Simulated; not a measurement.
# Be4B4, a composed functional: a self-consistent calculation at fixed positions

Program: an electronic-structure code (development build), plane waves with its own PAW datasets. The cell is a known structure type with other elements put in, at an estimated volume. It was generated, and needn't be a real material.

## Input

Lengths are in Å, energies in eV and positions fractional. Keys for the starting density, mixing and convergence are left out.

```yaml
crystal:
  lattice:
    - [3.767247, 0.0, 0.0]
    - [0.0, 3.767247, 0.0]
    - [0.0, 0.0, 3.767247]
  atoms:
    - { symbol: Be, position: [0.136, 0.136, 0.136] }
    - { symbol: Be, position: [0.364, 0.864, 0.636] }
    - { symbol: Be, position: [0.636, 0.364, 0.864] }
    - { symbol: Be, position: [0.864, 0.636, 0.364] }
    - { symbol: B, position: [0.846, 0.846, 0.846] }
    - { symbol: B, position: [0.654, 0.154, 0.346] }
    - { symbol: B, position: [0.346, 0.654, 0.154] }
    - { symbol: B, position: [0.154, 0.346, 0.654] }
kpoints:
  mp_grid: { grid: [3, 3, 3], shift: [0, 0, 0] }
magnetization:
  spin_polarized: false
scf:
  occupations: { method: fermi_dirac }
hamiltonian:
  pseudopotentials: { kind: paw }
  xc:
    exchange: pbe
    correlation: pbe
    exx: { coeff: 0.271, omega: 0.137 }
basis:
  ecutwfc: 420
```

## Result

The hybrid ran on the mesh above. Its free energy and density were then corrected to a 5×5×5 mesh, by adding the change that a PBE run showed between the two meshes.

- Free energy: -989.1801 eV per cell, -123.6475 eV per atom (its zero depends on the PAW datasets)
- Valence electrons: 20
- k-points at the start of the run: 4
- Spin: not polarised

Electrons near each atom are the smooth valence density's integral over a sphere (radii in Å: Be 1.31, B 1.15). The spheres may overlap, only waves up to 11 Å⁻¹ are summed, and the values aren't ionic charges.

| Atom | Electrons |
|---|---|
| Be 1 | 3.07 |
| Be 2 | 3.07 |
| Be 3 | 3.07 |
| Be 4 | 3.07 |
| B 5 | 2.97 |
| B 6 | 2.97 |
| B 7 | 2.97 |
| B 8 | 2.97 |

Long-wave Fourier components of the smooth valence density, as its integral over the cell times exp(-iG·r), in electrons:

| h k l | d, Å | Re | Im |
|---|---|---|---|
| 0 1 1 | 2.664 | 0.00 | 1.12 |
| 0 1 -1 | 2.664 | 0.00 | 1.12 |
| 1 0 1 | 2.664 | 0.00 | 1.12 |
| 1 0 -1 | 2.664 | 0.00 | -1.12 |
| 1 1 0 | 2.664 | 0.00 | 1.12 |
| 1 -1 0 | 2.664 | 0.00 | 1.12 |
| 1 1 1 | 2.175 | 0.76 | -1.22 |
| 1 1 -1 | 2.175 | 0.76 | 1.22 |
| 1 -1 1 | 2.175 | 0.76 | 1.22 |
| 1 -1 -1 | 2.175 | 0.76 | -1.22 |
| 0 0 2 | 1.884 | -0.51 | 0.00 |
| 0 2 0 | 1.884 | -0.51 | 0.00 |
| 2 0 0 | 1.884 | -0.51 | 0.00 |
| 0 1 2 | 1.685 | 0.00 | 0.39 |

This state isn't known to be the ground state.
